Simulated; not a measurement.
# O6Hf2Te2, r2SCAN: a self-consistent calculation at fixed positions

Program: an electronic-structure code (development build), plane waves with its own PAW datasets. The cell is a known structure type with other elements put in, then strained and with its atoms displaced. It was generated, and needn't be a real material.

## Input

Lengths are in Å, energies in eV and positions fractional. Keys for the starting density, mixing and convergence are left out.

```yaml
crystal:
  lattice:
    - [4.292477, 0.094927, -0.048121]
    - [0.121768, 5.363159, -0.033139]
    - [-1.929112, -0.079098, 6.216908]
  atoms:
    - { symbol: O, position: [0.18223, 0.008729, 0.330898] }
    - { symbol: O, position: [0.816539, 0.51933, 0.673589] }
    - { symbol: O, position: [0.821463, 0.98948, 0.673277] }
    - { symbol: O, position: [0.18065, 0.487987, 0.325819] }
    - { symbol: O, position: [0.652011, 0.248778, 0.11201] }
    - { symbol: O, position: [0.338154, 0.748497, 0.895411] }
    - { symbol: Hf, position: [0.341631, 0.250189, 0.684649] }
    - { symbol: Hf, position: [0.661626, 0.748741, 0.306943] }
    - { symbol: Te, position: [0.075207, 0.253317, 0.151716] }
    - { symbol: Te, position: [0.934419, 0.745667, 0.845494] }
kpoints:
  mp_grid: { grid: [5, 4, 3], shift: [0.0, 0.0, 0.0] }
magnetization:
  spin_polarized: false
scf:
  occupations: { method: tetrahedron }
  lower_state_search: "off"
hamiltonian:
  pseudopotentials: { kind: paw }
  xc: r2scan
basis:
  ecutwfc: 500
```

## Result

- Free energy: -48854.6198 eV per cell, -4885.4620 eV per atom (its zero depends on the PAW datasets)
- Valence electrons: 120
- k-points at the start of the run: 31
- Spin: not polarised

Electrons near each atom are the smooth valence density's integral over a sphere (radii in Å: O 0.95, Hf 1.40, Te 1.40). The spheres may overlap, only waves up to 11 Å⁻¹ are summed, and the values aren't ionic charges.

| Atom | Electrons |
|---|---|
| O 1 | 5.90 |
| O 2 | 6.04 |
| O 3 | 5.93 |
| O 4 | 5.99 |
| O 5 | 5.84 |
| O 6 | 5.96 |
| Hf 7 | 23.62 |
| Hf 8 | 23.60 |
| Te 9 | 16.24 |
| Te 10 | 16.82 |

Long-wave Fourier components of the smooth valence density, as its integral over the cell times exp(-iG·r), in electrons:

| h k l | d, Å | Re | Im |
|---|---|---|---|
| 0 0 1 | 6.195 | -3.37 | -0.46 |
| 0 1 0 | 5.359 | -0.77 | 0.30 |
| 1 0 0 | 4.083 | 1.89 | -0.58 |
| 0 1 -1 | 4.076 | -11.5 | 0.77 |
| 0 1 1 | 4.030 | 10.6 | 0.95 |
| 1 0 -1 | 4.022 | -1.02 | -0.37 |
| 1 1 0 | 3.311 | -33.3 | 0.81 |
| 1 1 -1 | 3.291 | 42.9 | -1.02 |
| 1 -1 0 | 3.188 | 32.1 | -1.03 |
| 1 -1 -1 | 3.148 | -42.7 | 1.23 |
| 0 0 2 | 3.097 | -39.8 | -1.42 |
| 1 0 1 | 3.011 | 20.3 | 0.62 |
| 1 0 -2 | 2.939 | 9.33 | -3.01 |
| 0 1 -2 | 2.695 | 45.7 | -1.15 |

This state isn't known to be the ground state.
